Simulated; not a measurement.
# F3Ho, PBEsol with spin-orbit coupling: a self-consistent calculation at fixed positions

Program: an electronic-structure code (development build), plane waves with its own PAW datasets. The cell is a known structure type with other elements put in, at an estimated volume. It was generated, and needn't be a real material.

## Input

Lengths are in Å, energies in eV and positions fractional. Keys for the starting density, mixing and convergence are left out.

```yaml
crystal:
  lattice:
    - [0.0, 3.598404, 0.0]
    - [3.598404, 0.0, 0.0]
    - [1.799202, 1.799202, -3.139175]
  atoms:
    - { symbol: F, position: [0.25, 0.75, 0.5] }
    - { symbol: F, position: [0.75, 0.25, 0.5] }
    - { symbol: Ho, position: [0.0, 0.0, 0.0], spin: 4, spin_axis: [0.44525, 0.44525, -0.77686] }
    - { symbol: F, position: [0.5, 0.5, 0.0] }
kpoints:
  mp_grid: { grid: [6, 6, 6], shift: [0.0, 0.0, 0.5] }
magnetization:
  noncollinear: true
  spin_orbit: true
scf:
  occupations: { method: fermi_dirac }
hamiltonian:
  pseudopotentials: { kind: paw_fr }
  xc: pbesol
basis:
  ecutwfc: 420
```

## Result

- Free energy: -13628.4810 eV per cell, -3407.1203 eV per atom (its zero depends on the PAW datasets)
- Energy extrapolated to zero smearing: -13628.4627 eV per cell
- Valence electrons: 42
- k-points at the start of the run: 63
- Spin: spinor wavefunctions
- Total spin moment of the cell: about (1.9, 1.9, -2.7) μB

Electrons near each atom are the smooth valence density's integral over a sphere (radii in Å: F 0.96, Ho 1.40). The spheres may overlap, only waves up to 11 Å⁻¹ are summed, and the values aren't ionic charges. The spin moments are the program's own, under a smooth weight round each atom that overlaps its neighbours', so an atom can show some of a neighbour's spin and they needn't add up to the total.

| Atom | Electrons | Spin moment (x, y, z), μB |
|---|---|---|
| F 1 | 6.75 | 0.04, 0.04, -0.06 |
| F 2 | 6.75 | 0.04, 0.04, -0.06 |
| Ho 3 | 18.67 | 1.78, 1.78, -2.59 |
| F 4 | 6.73 | 0.02, 0.02, -0.04 |

Long-wave Fourier components of the smooth valence density, as the integral over the cell of the density times exp(-iG·r), in electrons:

| h k l | d, Å | Re | Im |
|---|---|---|---|
| 0 0 1 | 3.139 | 8.18 | 0.00 |
| 0 1 0 | 3.122 | 8.12 | 0.00 |
| 1 0 0 | 3.122 | 8.12 | 0.00 |
| 0 1 1 | 3.122 | 8.12 | 0.00 |
| 1 0 1 | 3.122 | 8.12 | 0.00 |
| 1 1 1 | 2.545 | 6.92 | 0.00 |
| 1 -1 0 | 2.545 | 6.92 | 0.00 |
| 1 1 0 | 1.977 | 21.0 | 0.00 |
| 1 1 2 | 1.977 | 21.0 | 0.00 |
| 1 -1 1 | 1.977 | 21.0 | 0.00 |
| 1 -1 -1 | 1.977 | 21.0 | 0.00 |
| 0 1 -1 | 1.809 | 4.63 | 0.00 |
| 1 0 -1 | 1.809 | 4.63 | 0.00 |
| 0 1 2 | 1.809 | 4.63 | 0.00 |

A later search on this cell and these settings reached a state 1.4 meV per atom lower, so the state above isn't the ground state. An open f shell has many self-consistent states, and a run often ends in a higher one.
